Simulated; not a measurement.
# Ga2SrPd2, PBE: a self-consistent calculation at fixed positions

Program: an electronic-structure code (development build), plane waves with its own PAW datasets. The cell is a known structure type with other elements put in, at an estimated volume. It was generated, and needn't be a real material.

## Input

Lengths are in Å, energies in eV and positions fractional. Keys for the starting density, mixing and convergence are left out.

```yaml
crystal:
  lattice:
    - [0.0, 4.407138, 0.0]
    - [4.407138, 0.0, 0.0]
    - [2.203569, 2.203569, -5.049292]
  atoms:
    - { symbol: Ga, position: [0.375, 0.375, 0.25] }
    - { symbol: Ga, position: [0.625, 0.625, 0.75] }
    - { symbol: Sr, position: [0.0, 0.0, 0.0] }
    - { symbol: Pd, position: [0.75, 0.25, 0.5] }
    - { symbol: Pd, position: [0.25, 0.75, 0.5] }
kpoints:
  mp_grid: { grid: [5, 5, 4], shift: [0.0, 0.0, 0.0] }
magnetization:
  spin_polarized: false
scf:
  occupations: { method: fermi_dirac }
  lower_state_search: "off"
hamiltonian:
  pseudopotentials: { kind: paw }
  xc: pbe
basis:
  ecutwfc: 420
```

## Result

- Free energy: -25059.4518 eV per cell, -5011.8904 eV per atom (its zero depends on the PAW datasets)
- Energy extrapolated to zero smearing: -25059.4104 eV per cell
- Valence electrons: 72
- k-points at the start of the run: 33
- Spin: not polarised

Electrons near each atom are the smooth valence density's integral over a sphere (radii in Å: Ga 1.40, Sr 1.40, Pd 1.40). The spheres may overlap, only waves up to 11 Å⁻¹ are summed, and the values aren't ionic charges.

| Atom | Electrons |
|---|---|
| Ga 1 | 12.23 |
| Ga 2 | 12.23 |
| Sr 3 | 8.08 |
| Pd 4 | 17.35 |
| Pd 5 | 17.35 |

Long-wave Fourier components of the smooth valence density, as its integral over the cell times exp(-iG·r), in electrons:

| h k l | d, Å | Re | Im |
|---|---|---|---|
| 0 0 1 | 5.049 | -23.4 | 0.00 |
| 0 1 0 | 4.039 | -8.56 | 0.00 |
| 0 1 1 | 4.039 | -8.56 | 0.00 |
| 1 0 0 | 4.039 | -8.56 | 0.00 |
| 1 0 1 | 4.039 | -8.56 | 0.00 |
| 1 1 1 | 3.116 | -0.65 | 0.00 |
| 1 -1 0 | 3.116 | -0.65 | 0.00 |
| 0 1 2 | 2.675 | 15.9 | 0.00 |
| 0 1 -1 | 2.675 | 15.9 | 0.00 |
| 1 0 2 | 2.675 | 15.9 | 0.00 |
| 1 0 -1 | 2.675 | 15.9 | 0.00 |
| 1 1 0 | 2.652 | 24.8 | 0.00 |
| 1 1 2 | 2.652 | 24.8 | 0.00 |
| 1 -1 1 | 2.652 | 24.8 | 0.00 |

This state isn't known to be the ground state.
